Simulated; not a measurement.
# Ca2Cr2O6, PBE +U: a self-consistent calculation at fixed positions

Program: an electronic-structure code (development build), plane waves with its own PAW datasets. The cell is a known structure type with other elements put in, at an estimated volume. It was generated, and needn't be a real material.

## Input

Lengths are in Å, energies in eV and positions fractional. Keys for the starting density, mixing and convergence are left out.

```yaml
crystal:
  lattice:
    - [0.0, 5.40464242, 0.0]
    - [5.40464242, 0.0, 0.0]
    - [2.70232121, 2.70232121, -3.82504515]
  atoms:
    - { symbol: Ca, position: [0.75, 0.25, 0.5] }
    - { symbol: Ca, position: [0.25, 0.75, 0.5] }
    - { symbol: Cr, position: [0.0, 0.0, 0.0] }
    - { symbol: Cr, position: [0.5, 0.5, 0.0] }
    - { symbol: O, position: [0.25, 0.25, 0.5] }
    - { symbol: O, position: [0.75, 0.75, 0.5] }
    - { symbol: O, position: [0.7284, 0.2284, 0.0] }
    - { symbol: O, position: [0.2284, 0.2716, 0.0] }
    - { symbol: O, position: [0.2716, 0.7716, 0.0] }
    - { symbol: O, position: [0.7716, 0.7284, 0.0] }
kpoints:
  mp_grid: { grid: [4, 4, 5], shift: [0.5, 0.5, 0.0] }
magnetization:
  spin_polarized: true
scf:
  occupations: { method: fermi_dirac }
hamiltonian:
  pseudopotentials: { kind: paw }
  xc: pbe
  hubbard:
    projectors: all-electron-ortho-atomic
    sites:
      - { species: Cr, l: d, u_eff: 6.22 }
      - { species: O, l: p, u_eff: 0.0 }
    v: [{ species: [Cr, O], l: [d, p], v: 1.25, r_cut: 2.295 }]
basis:
  ecutwfc: 420
```

## Result

- Free energy: -13794.9540 eV per cell, -1379.4954 eV per atom (its zero depends on the PAW datasets)
- Energy extrapolated to zero smearing: -13794.9525 eV per cell
- Valence electrons: 84
- k-points at the start of the run: 40 (the crystal's symmetry wasn't imposed)
- Spin: collinear
- Total spin moment of the cell: about 4.0 μB

Electrons near each atom are the smooth valence density's integral over a sphere (radii in Å: Ca 1.40, Cr 1.40, O 0.95). The spheres may overlap, only waves up to 11 Å⁻¹ are summed, and the values aren't ionic charges. The spin moments are the program's own, from other spheres that don't overlap.

| Atom | Electrons | Spin moment, μB |
|---|---|---|
| Ca 1 | 8.38 | 0.01 |
| Ca 2 | 8.38 | 0.01 |
| Cr 3 | 14.54 | 1.77 |
| Cr 4 | 14.54 | 1.77 |
| O 5 | 5.72 | -0.06 |
| O 6 | 5.72 | -0.06 |
| O 7 | 5.72 | -0.05 |
| O 8 | 5.72 | -0.05 |
| O 9 | 5.72 | -0.05 |
| O 10 | 5.72 | -0.05 |

Long-wave Fourier components of the smooth valence density, as the integral over the cell of the density times exp(-iG·r), in electrons:

| h k l | d, Å | Re | Im |
|---|---|---|---|
| 0 0 1 | 3.825 | 17.8 | 0.00 |
| 1 1 1 | 3.822 | 17.4 | 0.00 |
| 1 -1 0 | 3.822 | 17.4 | 0.00 |
| 1 1 0 | 2.704 | 18.6 | 0.00 |
| 1 1 2 | 2.704 | 18.5 | 0.00 |
| 1 -1 1 | 2.704 | 18.5 | 0.00 |
| 1 -1 -1 | 2.704 | 18.6 | 0.00 |
| 0 2 1 | 2.702 | 19.5 | 0.00 |
| 2 0 1 | 2.702 | 19.5 | 0.00 |
| 0 1 2 | 2.306 | -0.05 | 0.00 |
| 0 1 -1 | 2.306 | 0.05 | 0.00 |
| 1 2 1 | 2.305 | 3.87 | 0.00 |
| 1 2 2 | 2.305 | 3.80 | 0.00 |
| 1 -2 0 | 2.305 | -3.79 | 0.00 |

A later search on this cell and these settings reached a state 4.2 meV per atom lower, so the state above isn't the ground state.
